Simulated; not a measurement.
# Li4O4Cu2, a composed functional +U: a self-consistent calculation at fixed positions

Program: an electronic-structure code (development build), plane waves with its own PAW datasets. The cell matches entry 1540095 of the Crystallography Open Database, at 0.985 times its volume per atom.

## Input

Lengths are in Å, energies in eV and positions fractional. Keys for the starting density, mixing and convergence are left out.

```yaml
crystal:
  lattice:
    - [0.0, 0.0, 9.27686082]
    - [-3.61383675, 2.82613933, 0.0]
    - [1.80691838, 1.41306967, -4.63843041]
  atoms:
    - { symbol: Li, position: [0.2187, 0.5, 0.0] }
    - { symbol: Li, position: [0.7187, 0.0, 0.0] }
    - { symbol: Li, position: [0.2813, 0.0, 0.0] }
    - { symbol: Li, position: [0.7813, 0.5, 0.0] }
    - { symbol: O, position: [0.3927, 0.25, 0.5] }
    - { symbol: O, position: [0.8927, 0.75, 0.5] }
    - { symbol: O, position: [0.1073, 0.25, 0.5] }
    - { symbol: O, position: [0.6073, 0.75, 0.5] }
    - { symbol: Cu, position: [0.0, 0.0, 0.0] }
    - { symbol: Cu, position: [0.5, 0.5, 0.0] }
kpoints:
  mp_grid: { grid: [5, 4, 8], shift: [0.0, 0.0, 0.5] }
magnetization:
  spin_polarized: true
scf:
  occupations: { method: fermi_dirac }
hamiltonian:
  pseudopotentials: { kind: paw }
  xc:
    exchange: { pbe: { weight: 1.0, kappa: 0.666, mu: 0.2169 } }
    correlation: { pbe: 1.0 }
  hubbard:
    projectors: all-electron-ortho-atomic
    sites: [{ species: Cu, l: d, u_eff: 2.14 }]
basis:
  ecutwfc: 420
```

## Result

- Free energy: -16331.1869 eV per cell, -1633.1187 eV per atom (its zero depends on the PAW datasets)
- Energy extrapolated to zero smearing: -16331.1841 eV per cell
- Valence electrons: 74
- k-points at the start of the run: 80
- Spin: collinear
- Total spin moment of the cell: about 2.0 μB

Electrons near each atom are the smooth valence density's integral over a sphere (radii in Å: Li 1.40, O 0.95, Cu 1.40). The spheres may overlap, only waves up to 11 Å⁻¹ are summed, and the values aren't ionic charges. The spin moments are the program's own, from other spheres that don't overlap.

| Atom | Electrons | Spin moment, μB |
|---|---|---|
| Li 1 | 4.10 | 0.01 |
| Li 2 | 4.10 | 0.01 |
| Li 3 | 4.10 | 0.01 |
| Li 4 | 4.10 | 0.01 |
| O 5 | 5.72 | 0.18 |
| O 6 | 5.72 | 0.18 |
| O 7 | 5.72 | 0.18 |
| O 8 | 5.72 | 0.18 |
| Cu 9 | 19.18 | 0.59 |
| Cu 10 | 19.18 | 0.59 |

Long-wave Fourier components of the smooth valence density, as its integral over the cell times exp(-iG·r), in electrons:

| h k l | d, Å | Re | Im |
|---|---|---|---|
| 2 0 -1 | 4.638 | 19.9 | 0.00 |
| 1 1 -1 | 3.367 | 40.8 | 0.00 |
| 1 -1 0 | 3.367 | 40.8 | 0.00 |
| 1 1 0 | 2.704 | 15.6 | 0.00 |
| 1 -1 -1 | 2.704 | 15.6 | 0.00 |
| 3 1 -2 | 2.349 | 15.7 | 0.00 |
| 3 -1 -1 | 2.349 | 15.7 | 0.00 |
| 4 0 -2 | 2.319 | 16.9 | 0.00 |
| 0 0 1 | 2.226 | 17.2 | 0.00 |
| 0 2 0 | 2.226 | 17.2 | 0.00 |
| 3 1 -1 | 2.086 | 38.7 | 0.00 |
| 3 -1 -2 | 2.086 | 38.7 | 0.00 |
| 2 0 0 | 2.007 | 20.0 | 0.00 |
| 2 0 -2 | 2.007 | 20.0 | 0.00 |

This state isn't known to be the ground state.
